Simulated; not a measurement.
# Ge3Rh3Tm3, RPBE: a self-consistent calculation at fixed positions

Program: an electronic-structure code (development build), plane waves with its own PAW datasets. The cell is a known structure type with other elements put in, at an estimated volume. It was generated, and needn't be a real material.

## Input

Lengths are in Å, energies in eV and positions fractional. Keys for the starting density, mixing and convergence are left out.

```yaml
crystal:
  lattice:
    - [3.645425, 6.314059, 0.0]
    - [-3.645425, 6.314059, 0.0]
    - [0.0, 0.0, 3.569489]
  atoms:
    - { symbol: Ge, position: [0.7349, 0.2651, 0.5] }
    - { symbol: Ge, position: [0.2651, 0.0, 0.5] }
    - { symbol: Ge, position: [0.0, 0.7349, 0.5] }
    - { symbol: Rh, position: [0.3333, 0.3334, 0.5] }
    - { symbol: Rh, position: [0.6667, 0.6666, 0.5] }
    - { symbol: Tm, position: [0.40225, 0.59775, 0.0] }
    - { symbol: Tm, position: [0.59775, 0.0, 0.0] }
    - { symbol: Tm, position: [0.0, 0.40225, 0.0] }
    - { symbol: Rh, position: [0.0, 0.0, 0.0] }
kpoints:
  mp_grid: { grid: [3, 3, 5], shift: [0.0, 0.0, 0.5] }
magnetization:
  spin_polarized: false
scf:
  occupations: { method: fermi_dirac }
  lower_state_search: "off"
hamiltonian:
  pseudopotentials: { kind: paw }
  xc: rpbe
basis:
  ecutwfc: 420
```

## Result

- Free energy: -70909.3841 eV per cell, -7878.8205 eV per atom (its zero depends on the PAW datasets)
- Energy extrapolated to zero smearing: -70908.8229 eV per cell
- Valence electrons: 162
- k-points at the start of the run: 12
- Spin: not polarised

Electrons near each atom are the smooth valence density's integral over a sphere (radii in Å: Ge 1.40, Rh 1.40, Tm 1.40). The spheres may overlap, only waves up to 11 Å⁻¹ are summed, and the values aren't ionic charges.

| Atom | Electrons |
|---|---|
| Ge 1 | 13.04 |
| Ge 2 | 13.04 |
| Ge 3 | 13.04 |
| Rh 4 | 16.36 |
| Rh 5 | 16.36 |
| Tm 6 | 21.06 |
| Tm 7 | 21.06 |
| Tm 8 | 21.06 |
| Rh 9 | 16.41 |

Long-wave Fourier components of the smooth valence density, as the integral over the cell of the density times exp(-iG·r), in electrons:

| h k l | d, Å | Re | Im |
|---|---|---|---|
| 0 1 0 | 6.314 | -2.92 | 0.00 |
| 1 0 0 | 6.314 | -2.90 | 0.00 |
| 1 1 0 | 6.314 | -2.90 | 0.00 |
| 1 2 0 | 3.645 | 1.96 | 13.3 |
| 1 -1 0 | 3.645 | 1.96 | 13.3 |
| 2 1 0 | 3.645 | 1.96 | -13.3 |
| 0 0 1 | 3.570 | 7.82 | 0.00 |
| 0 2 0 | 3.157 | 17.5 | 0.00 |
| 2 0 0 | 3.157 | 17.5 | 0.00 |
| 2 2 0 | 3.157 | 17.5 | 0.00 |
| 0 1 1 | 3.107 | 4.00 | 0.00 |
| 0 1 -1 | 3.107 | 4.00 | 0.00 |
| 1 0 1 | 3.107 | 3.99 | 0.00 |
| 1 0 -1 | 3.107 | 3.99 | 0.00 |

This state isn't known to be the ground state. Spin polarisation was switched off, and a magnetic state may lie much lower.
